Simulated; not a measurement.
# Sb2, HSE06: a self-consistent calculation at fixed positions

Program: an electronic-structure code (development build), plane waves with its own PAW datasets. The cell is a crystal's, with a point defect. It was generated, and needn't be a real material.

## Input

Lengths are in Å, energies in eV and positions fractional. Keys for the starting density, mixing and convergence are left out.

```yaml
crystal:
  lattice:
    - [4.302905, 0.068463, -0.114643]
    - [-2.092162, 3.698133, -0.094513]
    - [-0.179732, -0.274864, 6.703423]
  atoms:
    - { symbol: Sb, position: [0.003685, 0.994056, 0.001646] }
    - { symbol: Sb, position: [0.657285, 0.310951, 0.730015] }
kpoints:
  mp_grid: { grid: [3, 3, 2], shift: [0, 0, 0] }
magnetization:
  spin_polarized: false
scf:
  occupations: { method: gaussian, width: 0.1475 }
hamiltonian:
  pseudopotentials: { kind: paw }
  xc: hse06
basis:
  ecutwfc: 420
```

## Result

The hybrid ran on the mesh above. Its free energy and density were then corrected to a 5×5×3 mesh, by adding the change that a PBE run showed between the two meshes.

- Free energy: -12976.9323 eV per cell, -6488.4662 eV per atom (its zero depends on the PAW datasets)
- Valence electrons: 30
- k-points at the start of the run: 10
- Spin: not polarised

Electrons near each atom are the smooth valence density's integral over a sphere (radii in Å: Sb 1.40). The spheres may overlap, only waves up to 11 Å⁻¹ are summed, and the values aren't ionic charges.

| Atom | Electrons |
|---|---|
| Sb 1 | 12.89 |
| Sb 2 | 12.89 |

Long-wave Fourier components of the smooth valence density, as its integral over the cell times exp(-iG·r), in electrons:

| h k l | d, Å | Re | Im |
|---|---|---|---|
| 0 0 1 | 6.680 | 11.5 | 12.9 |
| 1 0 0 | 3.768 | 4.69 | 8.48 |
| 0 1 0 | 3.722 | 6.50 | -9.24 |
| 1 -1 0 | 3.676 | 4.43 | -9.09 |
| 1 0 -1 | 3.410 | 18.5 | 4.17 |
| 0 1 -1 | 3.368 | 1.20 | 5.13 |
| 0 0 2 | 3.340 | 0.28 | -2.46 |
| 1 -1 -1 | 3.227 | 2.37 | 5.76 |
| 1 -1 1 | 3.215 | 17.5 | -4.96 |
| 1 0 1 | 3.168 | 2.21 | -6.30 |
| 0 1 1 | 3.146 | 18.0 | -2.08 |
| 1 0 -2 | 2.613 | 10.3 | -7.34 |
| 0 1 -2 | 2.591 | 12.3 | 6.68 |
| 1 -1 -2 | 2.478 | 13.0 | 4.56 |

This state isn't known to be the ground state.
